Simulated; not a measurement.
# Sr, r2SCAN: a self-consistent calculation at fixed positions

Program: an electronic-structure code (development build), plane waves with its own PAW datasets. The system is an isolated atom, molecule or cluster in a periodic box.

## Input

Lengths are in Å, energies in eV and positions fractional. Keys for the starting density, mixing and convergence are left out.

```yaml
crystal:
  lattice:
    - [10.938536, 0.0, 0.0]
    - [0.0, 8.691349, 0.0]
    - [0.0, 0.0, 9.09677]
  atoms:
    - { symbol: Sr, position: [0.886504, 0.694472, 0.171484] }
kpoints:
  mp_grid: { grid: [1, 1, 1], shift: [0.0, 0.0, 0.0] }
magnetization:
  spin_polarized: false
scf:
  occupations: { method: cold, width: 0.2738 }
  lower_state_search: "off"
hamiltonian:
  pseudopotentials: { kind: paw }
  xc: r2scan
basis:
  ecutwfc: 500
```

## Result

- Free energy: -3553.4666 eV per cell, -3553.4666 eV per atom (its zero depends on the PAW datasets)
- Energy extrapolated to zero smearing: -3553.4666 eV per cell
- Valence electrons: 10
- k-points at the start of the run: 1
- Spin: not polarised

Electrons near each atom are the smooth valence density's integral over a sphere (radii in Å: Sr 1.40). The spheres may overlap, only waves up to 11 Å⁻¹ are summed, and the values aren't ionic charges.

| Atom | Electrons |
|---|---|
| Sr 1 | 7.85 |

Long-wave Fourier components of the smooth valence density, as its integral over the cell times exp(-iG·r), in electrons:

| h k l | d, Å | Re | Im |
|---|---|---|---|
| 1 0 0 | 10.938 | 6.88 | 5.95 |
| 0 0 1 | 9.097 | 4.12 | -7.67 |
| 0 1 0 | 8.691 | -2.93 | 8.07 |
| 1 0 1 | 6.994 | 7.53 | -2.87 |
| 1 0 -1 | 6.994 | -1.76 | 7.86 |
| 1 1 0 | 6.805 | -6.95 | 3.88 |
| 1 -1 0 | 6.805 | 2.84 | -7.44 |
| 0 1 1 | 6.284 | 5.12 | 5.74 |
| 0 1 -1 | 6.284 | -7.61 | 1.11 |
| 2 0 0 | 5.469 | 1.05 | 7.20 |
| 1 1 1 | 5.449 | 0.11 | 7.21 |
| 1 1 -1 | 5.449 | -6.08 | -3.88 |
| 1 -1 1 | 5.449 | -4.72 | -5.45 |
| 1 -1 -1 | 5.449 | 7.15 | -0.93 |

This state isn't known to be the ground state.
